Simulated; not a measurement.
# O4Os2, r2SCAN: a self-consistent calculation at fixed positions

Program: an electronic-structure code (development build), plane waves with its own PAW datasets. The cell is strained, with displaced atoms. It was generated, and needn't be a real material.

## Input

Lengths are in Å, energies in eV and positions fractional. Keys for the starting density, mixing and convergence are left out.

```yaml
crystal:
  lattice:
    - [4.661913, 0.018761, 0.014321]
    - [0.018761, 4.563342, -0.066706]
    - [0.010128, -0.047177, 3.270233]
  atoms:
    - { symbol: O, position: [0.342052, 0.328709, 0.981169] }
    - { symbol: O, position: [0.159762, 0.817915, 0.473392] }
    - { symbol: O, position: [0.697213, 0.678497, 0.961542] }
    - { symbol: O, position: [0.797031, 0.20942, 0.442036] }
    - { symbol: Os, position: [0.987413, 0.000822, 0.00343] }
    - { symbol: Os, position: [0.515789, 0.483635, 0.486217] }
kpoints:
  mp_grid: { grid: [4, 4, 6], shift: [0.0, 0.0, 0.0] }
magnetization:
  spin_polarized: false
scf:
  occupations: { method: fermi_dirac }
  lower_state_search: "off"
hamiltonian:
  pseudopotentials: { kind: paw }
  xc: r2scan
basis:
  ecutwfc: 500
```

## Result

- Free energy: -25064.0266 eV per cell, -4177.3378 eV per atom (its zero depends on the PAW datasets)
- Energy extrapolated to zero smearing: -25063.9710 eV per cell
- Valence electrons: 56
- k-points at the start of the run: 52
- Spin: not polarised

Electrons near each atom are the smooth valence density's integral over a sphere (radii in Å: O 0.95, Os 1.40). The spheres may overlap, only waves up to 11 Å⁻¹ are summed, and the values aren't ionic charges.

| Atom | Electrons |
|---|---|
| O 1 | 5.76 |
| O 2 | 5.72 |
| O 3 | 5.76 |
| O 4 | 5.87 |
| Os 5 | 15.10 |
| Os 6 | 15.47 |

Long-wave Fourier components of the smooth valence density, as the integral over the cell of the density times exp(-iG·r), in electrons:

| h k l | d, Å | Re | Im |
|---|---|---|---|
| 1 0 0 | 4.662 | -0.20 | 3.31 |
| 0 1 0 | 4.562 | -1.19 | -1.45 |
| 1 1 0 | 3.274 | 22.9 | 2.04 |
| 0 0 1 | 3.269 | 0.28 | -1.83 |
| 1 -1 0 | 3.247 | 21.7 | -3.59 |
| 0 1 -1 | 2.695 | 10.9 | 1.61 |
| 1 0 1 | 2.685 | 9.41 | -0.91 |
| 1 0 -1 | 2.669 | 8.59 | 0.81 |
| 0 1 1 | 2.621 | 7.99 | 0.01 |
| 1 -1 1 | 2.333 | 12.1 | 4.49 |
| 1 1 -1 | 2.333 | -11.2 | 4.26 |
| 2 0 0 | 2.331 | 4.27 | -0.45 |
| 1 1 1 | 2.295 | -10.5 | -2.59 |
| 0 2 0 | 2.281 | 3.23 | 2.38 |

This state isn't known to be the ground state.
